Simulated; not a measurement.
# Pd6Sc2H2O4In2, PBE: a self-consistent calculation at fixed positions

Program: an electronic-structure code (development build), plane waves with its own PAW datasets. The cell is a stack of two films. It was generated, and needn't be a real material.

## Input

Lengths are in Å, energies in eV and positions fractional. Keys for the starting density, mixing and convergence are left out.

```yaml
crystal:
  lattice:
    - [4.569761, -0.029356, 0.007428]
    - [-0.02713, 4.219277, -0.007963]
    - [0.018237, -0.021157, 11.214684]
  atoms:
    - { symbol: Pd, position: [0.429644, 0.690514, 0.068453] }
    - { symbol: Pd, position: [0.432998, 0.694895, 0.349507] }
    - { symbol: Pd, position: [0.930735, 0.685157, 0.208823] }
    - { symbol: Pd, position: [0.929174, 0.685075, 0.492105] }
    - { symbol: Pd, position: [0.425541, 0.190236, 0.209454] }
    - { symbol: Pd, position: [0.42385, 0.200051, 0.487022] }
    - { symbol: Sc, position: [0.922348, 0.192274, 0.070563] }
    - { symbol: Sc, position: [0.929956, 0.18124, 0.34915] }
    - { symbol: H, position: [0.147881, 0.84973, 0.687871] }
    - { symbol: H, position: [0.637903, 0.421549, 0.864736] }
    - { symbol: O, position: [0.263773, 0.660534, 0.688936] }
    - { symbol: O, position: [0.759221, 0.622776, 0.863528] }
    - { symbol: O, position: [0.98667, 0.107433, 0.686118] }
    - { symbol: O, position: [0.48539, 0.154918, 0.861595] }
    - { symbol: In, position: [0.622917, 0.895168, 0.687576] }
    - { symbol: In, position: [0.122008, 0.366781, 0.865384] }
kpoints:
  mp_grid: { grid: [4, 4, 2], shift: [0.0, 0.5, 0.0] }
magnetization:
  spin_polarized: false
scf:
  occupations: { method: fermi_dirac }
  lower_state_search: "off"
hamiltonian:
  pseudopotentials: { kind: paw }
  xc: pbe
basis:
  ecutwfc: 420
```

## Result

- Free energy: -59603.6597 eV per cell, -3725.2287 eV per atom (its zero depends on the PAW datasets)
- Energy extrapolated to zero smearing: -59603.5970 eV per cell
- Valence electrons: 182
- k-points at the start of the run: 16
- Spin: not polarised

Electrons near each atom are the smooth valence density's integral over a sphere (radii in Å: Pd 1.40, Sc 1.40, H 0.66, O 0.95, In 1.40). The spheres may overlap, only waves up to 11 Å⁻¹ are summed, and the values aren't ionic charges.

| Atom | Electrons |
|---|---|
| Pd 1 | 17.25 |
| Pd 2 | 17.43 |
| Pd 3 | 17.45 |
| Pd 4 | 17.24 |
| Pd 5 | 17.47 |
| Pd 6 | 17.28 |
| Sc 7 | 9.65 |
| Sc 8 | 9.78 |
| H 9 | 1.21 |
| H 10 | 1.10 |
| O 11 | 5.91 |
| O 12 | 5.83 |
| O 13 | 5.72 |
| O 14 | 5.72 |
| In 15 | 12.06 |
| In 16 | 11.93 |

Long-wave Fourier components of the smooth valence density, as its integral over the cell times exp(-iG·r), in electrons:

| h k l | d, Å | Re | Im |
|---|---|---|---|
| 0 0 1 | 11.215 | -10.1 | -28.1 |
| 0 0 2 | 5.607 | -7.30 | -0.34 |
| 1 0 0 | 4.569 | -11.8 | -5.88 |
| 1 0 1 | 4.236 | -4.31 | 4.89 |
| 1 0 -1 | 4.227 | 3.29 | -8.81 |
| 0 1 0 | 4.219 | -4.15 | 10.9 |
| 0 1 -1 | 3.954 | -14.4 | -10.8 |
| 0 1 1 | 3.944 | -2.93 | -0.58 |
| 0 0 3 | 3.738 | -18.1 | -9.29 |
| 1 0 2 | 3.548 | 1.64 | -1.54 |
| 1 0 -2 | 3.537 | -3.38 | -1.35 |
| 0 1 -2 | 3.377 | -17.7 | 9.85 |
| 0 1 2 | 3.365 | 4.07 | -13.8 |
| 1 -1 0 | 3.120 | 0.78 | 1.98 |

This state isn't known to be the ground state.
